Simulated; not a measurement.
# Ga2Ag2, PBE: a self-consistent calculation at fixed positions

Program: an electronic-structure code (development build), plane waves with its own PAW datasets. The cell is strained, with displaced atoms. It was generated, and needn't be a real material.

## Input

Lengths are in Å, energies in eV and positions fractional. Keys for the starting density, mixing and convergence are left out.

```yaml
crystal:
  lattice:
    - [6.255126, 0.002004, 0.000362]
    - [0.001002, 3.129734, -0.001238]
    - [0.000181, -0.001238, 3.127828]
  atoms:
    - { symbol: Ga, position: [0.230844, 0.508174, 0.514719] }
    - { symbol: Ga, position: [0.751073, 0.49837, 0.532502] }
    - { symbol: Ag, position: [0.984974, 0.997697, 0.949747] }
    - { symbol: Ag, position: [0.484764, 0.959131, 0.039797] }
kpoints:
  mp_grid: { grid: [3, 6, 6], shift: [0.5, 0.5, 0.0] }
magnetization:
  spin_polarized: false
scf:
  occupations: { method: fermi_dirac }
  lower_state_search: "off"
hamiltonian:
  pseudopotentials: { kind: paw }
  xc: pbe
basis:
  ecutwfc: 420
```

## Result

- Free energy: -22746.2403 eV per cell, -5686.5601 eV per atom (its zero depends on the PAW datasets)
- Energy extrapolated to zero smearing: -22746.2222 eV per cell
- Valence electrons: 64
- k-points at the start of the run: 54
- Spin: not polarised

Electrons near each atom are the smooth valence density's integral over a sphere (radii in Å: Ga 1.40, Ag 1.40). The spheres may overlap, only waves up to 11 Å⁻¹ are summed, and the values aren't ionic charges.

| Atom | Electrons |
|---|---|
| Ga 1 | 12.23 |
| Ga 2 | 12.24 |
| Ag 3 | 18.35 |
| Ag 4 | 18.17 |

Long-wave Fourier components of the smooth valence density, as its integral over the cell times exp(-iG·r), in electrons:

| h k l | d, Å | Re | Im |
|---|---|---|---|
| 1 0 0 | 6.255 | 1.48 | 0.06 |
| 0 1 0 | 3.130 | 6.99 | 3.88 |
| 0 0 1 | 3.128 | 6.56 | 3.58 |
| 2 0 0 | 3.128 | 7.20 | 2.83 |
| 1 1 0 | 2.800 | 0.09 | -2.86 |
| 1 -1 0 | 2.798 | -1.52 | 2.76 |
| 1 0 1 | 2.798 | -2.94 | 6.83 |
| 1 0 -1 | 2.797 | 0.28 | -6.74 |
| 0 1 -1 | 2.213 | 32.1 | 3.68 |
| 2 1 0 | 2.213 | 32.6 | 7.41 |
| 2 0 1 | 2.212 | 32.4 | 3.53 |
| 2 -1 0 | 2.212 | 33.3 | 2.99 |
| 0 1 1 | 2.212 | 33.1 | 0.64 |
| 2 0 -1 | 2.212 | 32.3 | 6.69 |

This state isn't known to be the ground state.
